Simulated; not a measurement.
# Gd6Sb2O6, PBE: a self-consistent calculation at fixed positions

Program: an electronic-structure code (development build), plane waves with its own PAW datasets. The cell is strained, with displaced atoms. It was generated, and needn't be a real material.

## Input

Lengths are in Å, energies in eV and positions fractional. Keys for the starting density, mixing and convergence are left out.

```yaml
crystal:
  lattice:
    - [0.013502, 4.019619, 0.02668]
    - [6.706617, -1.986818, -0.120927]
    - [-0.821893, 1.93486, -10.62388]
  atoms:
    - { symbol: Gd, position: [0.107357, 0.823458, 0.54995] }
    - { symbol: Gd, position: [0.835088, 0.192245, 0.425844] }
    - { symbol: Gd, position: [0.278499, 0.921303, 0.214341] }
    - { symbol: Gd, position: [0.650685, 0.097858, 0.806503] }
    - { symbol: Gd, position: [0.880606, 0.687456, 0.908827] }
    - { symbol: Gd, position: [0.117774, 0.359151, 0.102062] }
    - { symbol: Sb, position: [0.42501, 0.419021, 0.665392] }
    - { symbol: Sb, position: [0.665226, 0.588142, 0.323512] }
    - { symbol: O, position: [0.306263, 0.038576, 0.410763] }
    - { symbol: O, position: [0.659746, 0.979577, 0.592768] }
    - { symbol: O, position: [0.328371, 0.672382, 0.003173] }
    - { symbol: O, position: [0.630773, 0.308149, 0.989496] }
    - { symbol: O, position: [0.913468, 0.076586, 0.216343] }
    - { symbol: O, position: [0.03993, 0.928281, 0.804954] }
kpoints:
  mp_grid: { grid: [5, 3, 2], shift: [0.5, 0.0, 0.5] }
magnetization:
  spin_polarized: false
scf:
  occupations: { method: fermi_dirac }
  lower_state_search: "off"
hamiltonian:
  pseudopotentials: { kind: paw }
  xc: pbe
basis:
  ecutwfc: 420
```

## Result

- Free energy: -72346.0147 eV per cell, -5167.5725 eV per atom (its zero depends on the PAW datasets)
- Energy extrapolated to zero smearing: -72343.6763 eV per cell
- Valence electrons: 174
- k-points at the start of the run: 15
- Spin: not polarised

Electrons near each atom are the smooth valence density's integral over a sphere (radii in Å: Gd 1.40, Sb 1.40, O 0.95). The spheres may overlap, only waves up to 11 Å⁻¹ are summed, and the values aren't ionic charges.

| Atom | Electrons |
|---|---|
| Gd 1 | 15.94 |
| Gd 2 | 15.98 |
| Gd 3 | 16.07 |
| Gd 4 | 15.89 |
| Gd 5 | 16.08 |
| Gd 6 | 15.86 |
| Sb 7 | 13.04 |
| Sb 8 | 13.14 |
| O 9 | 5.77 |
| O 10 | 5.66 |
| O 11 | 5.63 |
| O 12 | 5.60 |
| O 13 | 5.72 |
| O 14 | 5.73 |

Long-wave Fourier components of the smooth valence density, as its integral over the cell times exp(-iG·r), in electrons:

| h k l | d, Å | Re | Im |
|---|---|---|---|
| 0 0 1 | 10.648 | -2.32 | -4.29 |
| 0 1 0 | 6.701 | 17.0 | -0.42 |
| 0 1 -1 | 5.836 | -13.3 | 0.41 |
| 0 1 1 | 5.520 | -21.1 | 2.33 |
| 0 0 2 | 5.324 | -0.83 | 6.41 |
| 0 1 -2 | 4.300 | -7.41 | -3.97 |
| 0 1 2 | 4.049 | -18.5 | 10.7 |
| 1 0 0 | 3.815 | 8.98 | 5.44 |
| 1 -1 1 | 3.786 | 4.34 | 6.59 |
| 1 -1 0 | 3.780 | -6.26 | -12.4 |
| 1 0 1 | 3.774 | -8.30 | -11.6 |
| 0 0 3 | 3.550 | -8.83 | 6.36 |
| 1 0 -1 | 3.433 | 16.7 | 5.61 |
| 1 -1 2 | 3.387 | 6.20 | -3.04 |

This state isn't known to be the ground state.
